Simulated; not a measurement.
# Al, LDA: a self-consistent calculation at fixed positions

Program: an electronic-structure code (development build), plane waves with its own PAW datasets. The system is an isolated atom, molecule or cluster in a periodic box.

## Input

Lengths are in Å, energies in eV and positions fractional. Keys for the starting density, mixing and convergence are left out.

```yaml
crystal:
  lattice:
    - [10.556244, 0.0, 0.0]
    - [0.0, 10.443357, 0.0]
    - [0.0, 0.0, 10.772843]
  atoms:
    - { symbol: Al, position: [0.912668, 0.862088, 0.492973] }
kpoints:
  mp_grid: { grid: [1, 1, 1], shift: [0.0, 0.0, 0.0] }
magnetization:
  spin_polarized: false
scf:
  occupations: { method: fermi_dirac }
  lower_state_search: "off"
hamiltonian:
  pseudopotentials: { kind: paw }
  xc: lda
basis:
  ecutwfc: 420
```

## Result

- Free energy: -508.9589 eV per cell, -508.9589 eV per atom (its zero depends on the PAW datasets)
- Energy extrapolated to zero smearing: -508.8237 eV per cell
- Valence electrons: 3
- k-points at the start of the run: 1
- Spin: not polarised

Electrons near each atom are the smooth valence density's integral over a sphere (radii in Å: Al 1.40). The spheres may overlap, only waves up to 11 Å⁻¹ are summed, and the values aren't ionic charges.

| Atom | Electrons |
|---|---|
| Al 1 | 1.54 |

Long-wave Fourier components of the smooth valence density, as its integral over the cell times exp(-iG·r), in electrons:

| h k l | d, Å | Re | Im |
|---|---|---|---|
| 0 0 1 | 10.773 | -2.57 | -0.11 |
| 1 0 0 | 10.556 | 2.18 | 1.34 |
| 0 1 0 | 10.443 | 1.65 | 1.95 |
| 1 0 1 | 7.540 | -1.83 | -1.23 |
| 1 0 -1 | 7.540 | -1.93 | -1.07 |
| 0 1 1 | 7.498 | -1.35 | -1.74 |
| 0 1 -1 | 7.498 | -1.50 | -1.61 |
| 1 1 0 | 7.424 | 0.34 | 2.16 |
| 1 -1 0 | 7.424 | 2.08 | -0.68 |
| 1 1 1 | 6.113 | -0.21 | -1.88 |
| 1 1 -1 | 6.113 | -0.38 | -1.86 |
| 1 -1 1 | 6.113 | -1.83 | 0.51 |
| 1 -1 -1 | 6.113 | -1.77 | 0.67 |
| 0 0 2 | 5.386 | 1.66 | 0.15 |

This state isn't known to be the ground state.
